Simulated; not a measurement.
# NiSbY, r2SCAN: a self-consistent calculation at fixed positions

Program: an electronic-structure code (development build), plane waves with its own PAW datasets. The cell is a crystal's, with a point defect. It was generated, and needn't be a real material.

## Input

Lengths are in Å, energies in eV and positions fractional. Keys for the starting density, mixing and convergence are left out.

```yaml
crystal:
  lattice:
    - [-0.029922, 3.165596, 3.1152]
    - [3.21177, -0.054182, 3.13946]
    - [3.167348, 3.145435, -0.009761]
  atoms:
    - { symbol: Ni, position: [0.315639, 0.198885, 0.158198] }
    - { symbol: Sb, position: [0.967589, 0.983122, 0.00578] }
    - { symbol: "Y", position: [0.528531, 0.55648, 0.414905] }
kpoints:
  mp_grid: { grid: [5, 5, 5], shift: [0.0, 0.0, 0.0] }
magnetization:
  spin_polarized: false
scf:
  occupations: { method: fermi_dirac }
  lower_state_search: "off"
hamiltonian:
  pseudopotentials: { kind: paw }
  xc: r2scan
basis:
  ecutwfc: 500
```

## Result

- Free energy: -16205.9593 eV per cell, -5401.9864 eV per atom (its zero depends on the PAW datasets)
- Energy extrapolated to zero smearing: -16205.9553 eV per cell
- Valence electrons: 44
- k-points at the start of the run: 63
- Spin: not polarised

Electrons near each atom are the smooth valence density's integral over a sphere (radii in Å: Ni 1.38, Sb 1.40, Y 1.40). The spheres may overlap, only waves up to 11 Å⁻¹ are summed, and the values aren't ionic charges.

| Atom | Electrons |
|---|---|
| Ni 1 | 17.94 |
| Sb 2 | 13.40 |
| Y 3 | 9.08 |

Long-wave Fourier components of the smooth valence density, as the integral over the cell of the density times exp(-iG·r), in electrons:

| h k l | d, Å | Re | Im |
|---|---|---|---|
| 0 1 0 | 3.710 | 9.07 | -10.8 |
| 1 0 0 | 3.672 | -2.21 | -10.4 |
| 0 0 1 | 3.643 | 12.9 | -16.1 |
| 1 1 1 | 3.628 | -3.46 | 15.9 |
| 0 1 1 | 3.204 | 6.19 | -9.38 |
| 1 0 1 | 3.182 | 0.59 | 1.22 |
| 1 1 0 | 3.132 | -0.44 | 1.30 |
| 1 -1 0 | 2.284 | 18.9 | -6.56 |
| 1 2 1 | 2.245 | 17.3 | 9.57 |
| 0 1 -1 | 2.244 | 19.8 | -4.62 |
| 1 0 -1 | 2.235 | 15.3 | -10.3 |
| 1 1 2 | 2.232 | 15.0 | 13.3 |
| 2 1 1 | 2.220 | 20.6 | 3.22 |
| 0 2 1 | 1.943 | -6.75 | 4.90 |

This state isn't known to be the ground state. Spin polarisation was switched off, and a magnetic state may lie much lower.
